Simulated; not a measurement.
# Al2Th, a composed functional: a self-consistent calculation at fixed positions

Program: an electronic-structure code (development build), plane waves with its own PAW datasets. The cell matches entry 2310353 of the Crystallography Open Database, at 1.001 times its volume per atom.

## Input

Lengths are in Å, energies in eV and positions fractional. Keys for the starting density, mixing and convergence are left out.

```yaml
crystal:
  lattice:
    - [4.390105, 0.0, 0.0]
    - [-2.195053, 3.801943, 0.0]
    - [0.0, 0.0, 4.163997]
  atoms:
    - { symbol: Al, position: [0.3333, 0.6667, 0.5] }
    - { symbol: Al, position: [0.6666, 0.3333, 0.5] }
    - { symbol: Th, position: [0.0, 0.0, 0.0] }
kpoints:
  mp_grid: { grid: [3, 3, 3], shift: [0, 0, 0] }
magnetization:
  spin_polarized: false
scf:
  occupations: { method: fermi_dirac, width: 0.0601 }
hamiltonian:
  pseudopotentials: { kind: paw }
  xc:
    exchange: hjs_pbesol
    correlation: pbesol
    exx: { coeff: 0.203, omega: 0.259 }
basis:
  ecutwfc: 420
```

## Result

The hybrid ran on the mesh above. Its free energy and density were then corrected to a 5×5×4 mesh, by adding the change that a PBEsol run showed between the two meshes.

- Free energy: -14152.0722 eV per cell, -4717.3574 eV per atom (its zero depends on the PAW datasets)
- Valence electrons: 18
- k-points at the start of the run: 8
- Spin: not polarised

Electrons near each atom are the smooth valence density's integral over a sphere (radii in Å: Al 1.40, Th 1.40). The spheres may overlap, only waves up to 11 Å⁻¹ are summed, and the values aren't ionic charges.

| Atom | Electrons |
|---|---|
| Al 1 | 2.27 |
| Al 2 | 2.27 |
| Th 3 | 8.44 |

Long-wave Fourier components of the smooth valence density, as its integral over the cell times exp(-iG·r), in electrons:

| h k l | d, Å | Re | Im |
|---|---|---|---|
| 0 0 1 | 4.164 | 3.73 | 0.00 |
| 0 1 0 | 3.802 | 4.48 | 0.00 |
| 1 0 0 | 3.802 | 4.48 | 0.00 |
| 1 -1 0 | 3.802 | 4.48 | 0.00 |
| 0 1 1 | 2.808 | 3.51 | 0.00 |
| 0 1 -1 | 2.808 | 3.51 | 0.00 |
| 1 0 1 | 2.808 | 3.51 | 0.00 |
| 1 0 -1 | 2.808 | 3.51 | 0.00 |
| 1 -1 1 | 2.808 | 3.51 | 0.00 |
| 1 -1 -1 | 2.808 | 3.51 | 0.00 |
| 1 1 0 | 2.195 | 1.41 | 0.00 |
| 1 -2 0 | 2.195 | 1.41 | 0.00 |
| 2 -1 0 | 2.195 | 1.41 | 0.00 |
| 0 0 2 | 2.082 | 1.08 | 0.00 |

This state isn't known to be the ground state.
